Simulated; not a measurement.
# Sn2ZnNa6, a composed functional: a self-consistent calculation at fixed positions

Program: an electronic-structure code (development build), plane waves with its own PAW datasets. The cell is strained, with displaced atoms. It was generated, and needn't be a real material.

## Input

Lengths are in Å, energies in eV and positions fractional. Keys for the starting density, mixing and convergence are left out.

```yaml
crystal:
  lattice:
    - [-0.014222, 5.443029, -0.026838]
    - [5.063313, -2.734606, 0.000401]
    - [1.336236, 0.04183, -9.338674]
  atoms:
    - { symbol: Sn, position: [0.113121, 0.307257, 0.750035] }
    - { symbol: Sn, position: [0.786573, 0.688697, 0.262414] }
    - { symbol: Zn, position: [0.023608, 0.024604, 0.983893] }
    - { symbol: Na, position: [0.413109, 0.914574, 0.746727] }
    - { symbol: Na, position: [0.544348, 0.110642, 0.233185] }
    - { symbol: Na, position: [0.276719, 0.58988, 0.058997] }
    - { symbol: Na, position: [0.68752, 0.439429, 0.926078] }
    - { symbol: Na, position: [0.193167, 0.391406, 0.362681] }
    - { symbol: Na, position: [0.843256, 0.689589, 0.625896] }
kpoints:
  mp_grid: { grid: [4, 4, 2], shift: [0.0, 0.0, 0.5] }
magnetization:
  spin_polarized: false
scf:
  occupations: { method: gaussian, width: 0.2163 }
  lower_state_search: "off"
hamiltonian:
  pseudopotentials: { kind: paw }
  xc: { exchange: r2scan, correlation: pbe }
basis:
  ecutwfc: 500
```

## Result

- Free energy: -24334.4131 eV per cell, -2703.8237 eV per atom (its zero depends on the PAW datasets)
- Energy extrapolated to zero smearing: -24334.4036 eV per cell
- Valence electrons: 94
- k-points at the start of the run: 16
- Spin: not polarised

Electrons near each atom are the smooth valence density's integral over a sphere (radii in Å: Sn 1.40, Zn 1.40, Na 1.40). The spheres may overlap, only waves up to 11 Å⁻¹ are summed, and the values aren't ionic charges.

| Atom | Electrons |
|---|---|
| Sn 1 | 12.29 |
| Sn 2 | 12.20 |
| Zn 3 | 11.14 |
| Na 4 | 8.25 |
| Na 5 | 8.26 |
| Na 6 | 8.27 |
| Na 7 | 8.28 |
| Na 8 | 8.23 |
| Na 9 | 8.19 |

Long-wave Fourier components of the smooth valence density, as its integral over the cell times exp(-iG·r), in electrons:

| h k l | d, Å | Re | Im |
|---|---|---|---|
| 0 0 1 | 9.335 | 15.2 | 1.51 |
| 0 1 0 | 5.003 | -8.19 | 0.88 |
| 1 -1 0 | 4.795 | 12.5 | 1.32 |
| 1 0 0 | 4.768 | 9.93 | -1.06 |
| 0 1 1 | 4.701 | 10.4 | 0.11 |
| 0 0 2 | 4.667 | -18.3 | 2.73 |
| 1 0 1 | 4.386 | 8.49 | 5.06 |
| 1 -1 -1 | 4.374 | 4.95 | 2.04 |
| 0 1 -1 | 4.167 | -1.25 | -6.91 |
| 1 -1 1 | 4.164 | -1.80 | -2.61 |
| 1 0 -1 | 4.119 | -6.90 | -9.80 |
| 0 1 2 | 3.689 | 10.8 | -2.67 |
| 1 0 2 | 3.472 | 11.2 | -1.61 |
| 1 -1 -2 | 3.450 | 11.5 | -5.56 |

This state isn't known to be the ground state.
